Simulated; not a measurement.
# PbCu6O8, r2SCAN: a self-consistent calculation at fixed positions

Program: an electronic-structure code (development build), plane waves with its own PAW datasets. The cell matches entry 2102004 of the Crystallography Open Database, at 1.032 times its volume per atom.

## Input

Lengths are in Å, energies in eV and positions fractional. Keys for the starting density, mixing and convergence are left out.

```yaml
crystal:
  lattice:
    - [0.0, 4.70666383, 4.70666383]
    - [4.70666383, 0.0, 4.70666383]
    - [4.70666383, 4.70666383, 0.0]
  atoms:
    - { symbol: Pb, position: [0.0, 0.0, 0.0] }
    - { symbol: Cu, position: [0.5, 0.0, 0.0] }
    - { symbol: Cu, position: [0.5, 0.0, 0.5] }
    - { symbol: Cu, position: [0.0, 0.5, 0.5] }
    - { symbol: Cu, position: [0.0, 0.5, 0.0] }
    - { symbol: Cu, position: [0.5, 0.5, 0.0] }
    - { symbol: Cu, position: [0.0, 0.0, 0.5] }
    - { symbol: O, position: [0.145, 0.145, 0.145] }
    - { symbol: O, position: [0.435, 0.855, 0.855] }
    - { symbol: O, position: [0.145, 0.145, 0.565] }
    - { symbol: O, position: [0.855, 0.435, 0.855] }
    - { symbol: O, position: [0.565, 0.145, 0.145] }
    - { symbol: O, position: [0.855, 0.855, 0.855] }
    - { symbol: O, position: [0.145, 0.565, 0.145] }
    - { symbol: O, position: [0.855, 0.855, 0.435] }
kpoints:
  mp_grid: { grid: [4, 4, 4], shift: [0.0, 0.0, 0.0] }
magnetization:
  spin_polarized: false
scf:
  occupations: { method: fermi_dirac, width: 0.0188 }
  lower_state_search: "off"
hamiltonian:
  pseudopotentials: { kind: paw }
  xc: r2scan
basis:
  ecutwfc: 500
```

## Result

- Free energy: -56247.2911 eV per cell, -3749.8194 eV per atom (its zero depends on the PAW datasets)
- Energy extrapolated to zero smearing: -56247.2872 eV per cell
- Valence electrons: 176
- k-points at the start of the run: 8
- Spin: not polarised

Electrons near each atom are the smooth valence density's integral over a sphere (radii in Å: Pb 1.40, Cu 1.40, O 0.95). The spheres may overlap, only waves up to 11 Å⁻¹ are summed, and the values aren't ionic charges.

| Atom | Electrons |
|---|---|
| Pb 1 | 11.83 |
| Cu 2 | 18.91 |
| Cu 3 | 18.91 |
| Cu 4 | 18.91 |
| Cu 5 | 18.91 |
| Cu 6 | 18.91 |
| Cu 7 | 18.91 |
| O 8 | 5.64 |
| O 9 | 5.64 |
| O 10 | 5.64 |
| O 11 | 5.64 |
| O 12 | 5.64 |
| O 13 | 5.64 |
| O 14 | 5.64 |
| O 15 | 5.64 |

Long-wave Fourier components of the smooth valence density, as its integral over the cell times exp(-iG·r), in electrons:

| h k l | d, Å | Re | Im |
|---|---|---|---|
| 0 0 1 | 5.435 | 21.4 | 0.00 |
| 0 1 0 | 5.435 | 21.4 | 0.00 |
| 1 0 0 | 5.435 | 21.4 | 0.00 |
| 1 1 1 | 5.435 | 21.4 | 0.00 |
| 0 1 1 | 4.707 | -33.9 | 0.00 |
| 1 0 1 | 4.707 | -33.9 | 0.00 |
| 1 1 0 | 4.707 | -33.9 | 0.00 |
| 1 1 2 | 3.328 | -19.6 | 0.00 |
| 1 -1 0 | 3.328 | -19.6 | 0.00 |
| 0 1 -1 | 3.328 | -19.6 | 0.00 |
| 1 0 -1 | 3.328 | -19.6 | 0.00 |
| 1 2 1 | 3.328 | -19.6 | 0.00 |
| 2 1 1 | 3.328 | -19.6 | 0.00 |
| 0 2 1 | 2.838 | -4.82 | 0.00 |

This state isn't known to be the ground state.
